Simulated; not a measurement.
# S2NaY, r2SCAN: a self-consistent calculation at fixed positions

Program: an electronic-structure code (development build), plane waves with its own PAW datasets. The cell is a crystal's, with a point defect. It was generated, and needn't be a real material.

## Input

Lengths are in Å, energies in eV and positions fractional. Keys for the starting density, mixing and convergence are left out.

```yaml
crystal:
  lattice:
    - [4.066485, 0.027418, -0.013774]
    - [-2.009498, 3.452961, 0.083819]
    - [-2.04836, 1.290389, 6.905954]
  atoms:
    - { symbol: S, position: [0.531357, 0.504535, 0.524556] }
    - { symbol: Na, position: [0.064738, 0.99995, 0.009071] }
    - { symbol: "Y", position: [0.250134, 0.744729, 0.764913] }
    - { symbol: S, position: [0.676973, 0.218091, 0.256035] }
kpoints:
  mp_grid: { grid: [5, 5, 3], shift: [0.0, 0.0, 0.5] }
magnetization:
  spin_polarized: false
scf:
  occupations: { method: cold, width: 0.0362 }
  lower_state_search: "off"
hamiltonian:
  pseudopotentials: { kind: paw }
  xc: r2scan
basis:
  ecutwfc: 500
```

## Result

- Free energy: -7160.3255 eV per cell, -1790.0814 eV per atom (its zero depends on the PAW datasets)
- Energy extrapolated to zero smearing: -7160.3255 eV per cell
- Valence electrons: 32
- k-points at the start of the run: 38
- Spin: not polarised

Electrons near each atom are the smooth valence density's integral over a sphere (radii in Å: S 1.32, Na 1.40, Y 1.40). The spheres may overlap, only waves up to 11 Å⁻¹ are summed, and the values aren't ionic charges.

| Atom | Electrons |
|---|---|
| S 1 | 5.15 |
| Na 2 | 8.48 |
| Y 3 | 8.78 |
| S 4 | 5.05 |

Long-wave Fourier components of the smooth valence density, as the integral over the cell of the density times exp(-iG·r), in electrons:

| h k l | d, Å | Re | Im |
|---|---|---|---|
| 0 0 1 | 6.868 | 3.76 | 4.07 |
| 1 0 0 | 3.487 | 1.74 | -5.18 |
| 1 -1 -1 | 3.453 | 3.87 | 0.44 |
| 0 0 2 | 3.434 | 0.69 | -0.80 |
| 0 1 0 | 3.392 | 4.15 | 2.75 |
| 0 1 1 | 3.328 | 1.12 | -1.25 |
| 1 0 -1 | 3.321 | 1.09 | -4.30 |
| 1 -1 0 | 3.274 | 0.70 | -3.97 |
| 1 0 1 | 2.933 | 15.3 | -3.32 |
| 1 -1 -2 | 2.925 | 16.1 | 0.10 |
| 0 1 -1 | 2.818 | 15.7 | 1.90 |
| 0 1 2 | 2.711 | 3.35 | -2.50 |
| 1 0 -2 | 2.659 | 4.18 | 0.59 |
| 1 -1 1 | 2.625 | 2.79 | -4.68 |

This state isn't known to be the ground state.
